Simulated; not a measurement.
# RuSb, r2SCAN with spin-orbit coupling: a self-consistent calculation at fixed positions

Program: an electronic-structure code (development build), plane waves with its own PAW datasets. The cell is a known structure type with other elements put in, then strained and with its atoms displaced. It was generated, and needn't be a real material.

## Input

Lengths are in Å, energies in eV and positions fractional. Keys for the starting density, mixing and convergence are left out.

```yaml
crystal:
  lattice:
    - [0.029044, 2.900837, 2.906561]
    - [2.795433, 0.080176, 2.85543]
    - [2.856726, 2.910998, 0.018883]
  atoms:
    - { symbol: Ru, position: [0.123482, 0.975927, 0.886267], spin: 2, spin_axis: [0.70041, 0.71372, 0.00463] }
    - { symbol: Sb, position: [0.552331, 0.417351, 0.509647] }
kpoints:
  mp_grid: { grid: [6, 6, 5], shift: [0.0, 0.5, 0.0] }
magnetization:
  noncollinear: true
  spin_orbit: true
scf:
  occupations: { method: fermi_dirac }
hamiltonian:
  pseudopotentials: { kind: paw_fr }
  xc: r2scan
basis:
  ecutwfc: 500
```

## Result

- Free energy: -12371.3521 eV per cell, -6185.6761 eV per atom (its zero depends on the PAW datasets)
- Energy extrapolated to zero smearing: -12371.3188 eV per cell
- Valence electrons: 31
- k-points at the start of the run: 180
- Spin: spinor wavefunctions
- Total spin moment of the cell: about (0.2, 0.3, 0.0) μB

Electrons near each atom are the smooth valence density's integral over a sphere (radii in Å: Ru 1.40, Sb 1.40). The spheres may overlap, only waves up to 11 Å⁻¹ are summed, and the values aren't ionic charges. The spin moments are the program's own, under a smooth weight round each atom that overlaps its neighbours', so an atom can show some of a neighbour's spin and they needn't add up to the total.

| Atom | Electrons | Spin moment (x, y, z), μB |
|---|---|---|
| Ru 1 | 15.03 | 0.20, 0.21, 0.00 |
| Sb 2 | 13.16 | 0.00, 0.00, 0.00 |

Long-wave Fourier components of the smooth valence density, as its integral over the cell times exp(-iG·r), in electrons:

| h k l | d, Å | Re | Im |
|---|---|---|---|
| 1 1 1 | 3.339 | 1.02 | -0.30 |
| 0 0 1 | 3.311 | -1.67 | 7.60 |
| 1 0 0 | 3.293 | -1.58 | -4.33 |
| 0 1 0 | 3.216 | 2.07 | -3.15 |
| 1 1 0 | 2.871 | 15.8 | -3.86 |
| 1 0 1 | 2.864 | 17.1 | -3.76 |
| 0 1 1 | 2.810 | 13.3 | 10.6 |
| 2 1 1 | 2.053 | 10.6 | -5.03 |
| 1 1 2 | 2.039 | 10.1 | 4.76 |
| 1 0 -1 | 2.020 | 6.16 | -7.47 |
| 0 1 -1 | 2.003 | 9.85 | 0.08 |
| 1 2 1 | 1.996 | 10.2 | 4.89 |
| 1 -1 0 | 1.975 | 7.24 | -8.90 |
| 2 1 2 | 1.750 | -0.24 | 1.33 |

This state isn't known to be the ground state.
